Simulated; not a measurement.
# O, PBE: a self-consistent calculation at fixed positions

Program: an electronic-structure code (development build), plane waves with its own PAW datasets. The system is an isolated atom, molecule or cluster in a periodic box.

## Input

Lengths are in Å, energies in eV and positions fractional. Keys for the starting density, mixing and convergence are left out.

```yaml
crystal:
  lattice:
    - [6.739834, 0.0, 0.0]
    - [0.0, 7.334463, 0.0]
    - [0.0, 0.0, 8.552106]
  atoms:
    - { symbol: O, position: [0.541924, 0.420203, 0.385347] }
kpoints:
  mp_grid: { grid: [1, 1, 1], shift: [0.0, 0.0, 0.0] }
magnetization:
  spin_polarized: false
scf:
  occupations: { method: fermi_dirac }
  lower_state_search: "off"
hamiltonian:
  pseudopotentials: { kind: paw }
  xc: pbe
basis:
  ecutwfc: 420
```

## Result

- Free energy: -560.3374 eV per cell, -560.3374 eV per atom (its zero depends on the PAW datasets)
- Energy extrapolated to zero smearing: -560.1465 eV per cell
- Valence electrons: 6
- k-points at the start of the run: 1
- Spin: not polarised

Electrons near each atom are the smooth valence density's integral over a sphere (radii in Å: O 0.95). The spheres may overlap, only waves up to 11 Å⁻¹ are summed, and the values aren't ionic charges.

| Atom | Electrons |
|---|---|
| O 1 | 5.00 |

Long-wave Fourier components of the smooth valence density, as its integral over the cell times exp(-iG·r), in electrons:

| h k l | d, Å | Re | Im |
|---|---|---|---|
| 0 0 1 | 8.552 | -4.29 | -3.77 |
| 0 1 0 | 7.335 | -4.93 | -2.70 |
| 1 0 0 | 6.740 | -5.36 | 1.45 |
| 0 1 1 | 5.567 | 1.83 | 5.04 |
| 0 1 -1 | 5.567 | 5.23 | -1.16 |
| 1 0 1 | 5.293 | 4.76 | 2.34 |
| 1 0 -1 | 5.293 | 2.94 | -4.41 |
| 1 1 0 | 4.963 | 5.07 | 1.23 |
| 1 -1 0 | 4.963 | 3.76 | -3.61 |
| 1 1 1 | 4.292 | -2.87 | -4.08 |
| 1 1 -1 | 4.292 | -4.41 | 2.31 |
| 1 -1 1 | 4.292 | -4.98 | 0.22 |
| 1 -1 -1 | 4.292 | -0.43 | 4.97 |
| 0 0 2 | 4.276 | 0.65 | 4.93 |

This state isn't known to be the ground state.
